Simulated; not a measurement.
# ScInAg2, r2SCAN: a self-consistent calculation at fixed positions

Program: an electronic-structure code (development build), plane waves with its own PAW datasets. The cell matches entry 1509650 of the Crystallography Open Database, at 1.000 times its volume per atom.

## Input

Lengths are in Å, energies in eV and positions fractional. Keys for the starting density, mixing and convergence are left out.

```yaml
crystal:
  lattice:
    - [0.0, 3.359913, 3.359913]
    - [3.359913, 0.0, 3.359913]
    - [3.359913, 3.359913, 0.0]
  atoms:
    - { symbol: Sc, position: [0.5, 0.5, 0.5] }
    - { symbol: In, position: [0.0, 0.0, 0.0] }
    - { symbol: Ag, position: [0.25, 0.25, 0.25] }
    - { symbol: Ag, position: [0.75, 0.75, 0.75] }
kpoints:
  mp_grid: { grid: [5, 5, 5], shift: [0.0, 0.0, 0.0] }
magnetization:
  spin_polarized: false
scf:
  occupations: { method: fermi_dirac }
  lower_state_search: "off"
hamiltonian:
  pseudopotentials: { kind: paw }
  xc: r2scan
basis:
  ecutwfc: 500
```

## Result

- Free energy: -22961.6829 eV per cell, -5740.4207 eV per atom (its zero depends on the PAW datasets)
- Energy extrapolated to zero smearing: -22961.6583 eV per cell
- Valence electrons: 62
- k-points at the start of the run: 10
- Spin: not polarised

Electrons near each atom are the smooth valence density's integral over a sphere (radii in Å: Sc 1.40, In 1.40, Ag 1.40). The spheres may overlap, only waves up to 11 Å⁻¹ are summed, and the values aren't ionic charges.

| Atom | Electrons |
|---|---|
| Sc 1 | 9.46 |
| In 2 | 11.55 |
| Ag 3 | 18.20 |
| Ag 4 | 18.20 |

Long-wave Fourier components of the smooth valence density, as its integral over the cell times exp(-iG·r), in electrons:

| h k l | d, Å | Re | Im |
|---|---|---|---|
| 0 1 0 | 3.880 | 1.61 | 0.00 |
| 1 0 0 | 3.880 | 1.61 | 0.00 |
| 1 1 1 | 3.880 | 1.61 | 0.00 |
| 0 0 1 | 3.880 | 1.61 | 0.00 |
| 0 1 1 | 3.360 | -12.1 | 0.00 |
| 1 0 1 | 3.360 | -12.1 | 0.00 |
| 1 1 0 | 3.360 | -12.1 | 0.00 |
| 1 -1 0 | 2.376 | 31.4 | 0.00 |
| 0 1 -1 | 2.376 | 31.4 | 0.00 |
| 1 0 -1 | 2.376 | 31.4 | 0.00 |
| 1 1 2 | 2.376 | 31.4 | 0.00 |
| 1 2 1 | 2.376 | 31.4 | 0.00 |
| 2 1 1 | 2.376 | 31.4 | 0.00 |
| 0 2 1 | 2.026 | 0.66 | 0.00 |

This state isn't known to be the ground state.
